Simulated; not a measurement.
# Ca2MnS2O6, a composed functional +U: a self-consistent calculation at fixed positions

Program: an electronic-structure code (development build), plane waves with its own PAW datasets. The cell is a known structure type with other elements put in, then strained and with its atoms displaced. It was generated, and needn't be a real material.

## Input

Lengths are in Å, energies in eV and positions fractional. Keys for the starting density, mixing and convergence are left out.

```yaml
crystal:
  lattice:
    - [2.657716, 4.603277, -0.003437]
    - [-2.669512, 4.610088, -0.003705]
    - [0.004229, -3.075691, 5.885442]
  atoms:
    - { symbol: Ca, position: [0.201789, 0.18925, 0.587404] }
    - { symbol: Ca, position: [0.800279, 0.806701, 0.415501] }
    - { symbol: Mn, position: [0.998122, 0.00361, 0.999305] }
    - { symbol: S, position: [0.633514, 0.618334, 0.888255] }
    - { symbol: S, position: [0.370209, 0.369147, 0.111068] }
    - { symbol: O, position: [0.741956, 0.281993, 0.772217] }
    - { symbol: O, position: [0.746863, 0.759935, 0.782676] }
    - { symbol: O, position: [0.267257, 0.742443, 0.764647] }
    - { symbol: O, position: [0.236454, 0.739119, 0.223039] }
    - { symbol: O, position: [0.716017, 0.247024, 0.232193] }
    - { symbol: O, position: [0.24979, 0.253886, 0.237158] }
kpoints:
  mp_grid: { grid: [4, 4, 3], shift: [0.5, 0.0, 0.0] }
magnetization:
  spin_polarized: false
scf:
  occupations: { method: fermi_dirac }
  lower_state_search: "off"
hamiltonian:
  pseudopotentials: { kind: paw }
  xc: { exchange: { b88: 0.42, pbe: 0.58 }, correlation: pbe }
  hubbard:
    projectors: all-electron-ortho-atomic
    sites: [{ species: Mn, l: d, u_eff: 4.47 }]
basis:
  ecutwfc: 420
```

## Result

- Free energy: -12750.1001 eV per cell, -1159.1000 eV per atom (its zero depends on the PAW datasets)
- Energy extrapolated to zero smearing: -12750.0361 eV per cell
- Valence electrons: 83
- k-points at the start of the run: 24
- Spin: not polarised

Electrons near each atom are the smooth valence density's integral over a sphere (radii in Å: Ca 1.40, Mn 1.40, S 1.32, O 0.95). The spheres may overlap, only waves up to 11 Å⁻¹ are summed, and the values aren't ionic charges.

| Atom | Electrons |
|---|---|
| Ca 1 | 8.38 |
| Ca 2 | 8.37 |
| Mn 3 | 14.86 |
| S 4 | 7.34 |
| S 5 | 7.07 |
| O 6 | 5.88 |
| O 7 | 5.78 |
| O 8 | 5.75 |
| O 9 | 5.74 |
| O 10 | 5.82 |
| O 11 | 5.76 |

Eigenvalues of the Hubbard occupation matrices (for one spin):

- Mn 3 3d: 0.08 0.09 0.92 0.95 0.96

Long-wave Fourier components of the smooth valence density, as its integral over the cell times exp(-iG·r), in electrons:

| h k l | d, Å | Re | Im |
|---|---|---|---|
| 0 0 1 | 5.883 | 11.1 | 0.12 |
| 0 1 0 | 4.466 | 11.0 | -0.32 |
| 1 1 -1 | 4.459 | 10.6 | -0.35 |
| 1 0 0 | 4.457 | 10.2 | 0.02 |
| 0 1 -1 | 4.092 | 10.8 | 0.66 |
| 1 0 -1 | 4.085 | 11.5 | 0.92 |
| 1 1 0 | 4.081 | 11.1 | 1.03 |
| 1 1 -2 | 3.189 | -1.35 | 0.19 |
| 0 1 1 | 3.188 | -1.61 | -0.30 |
| 1 0 1 | 3.185 | -0.71 | 0.48 |
| 0 0 2 | 2.942 | -8.62 | 0.64 |
| 0 1 -2 | 2.805 | 25.2 | 0.40 |
| 1 0 -2 | 2.803 | 27.2 | 0.52 |
| 1 1 1 | 2.800 | 26.1 | 0.31 |

This state isn't known to be the ground state.
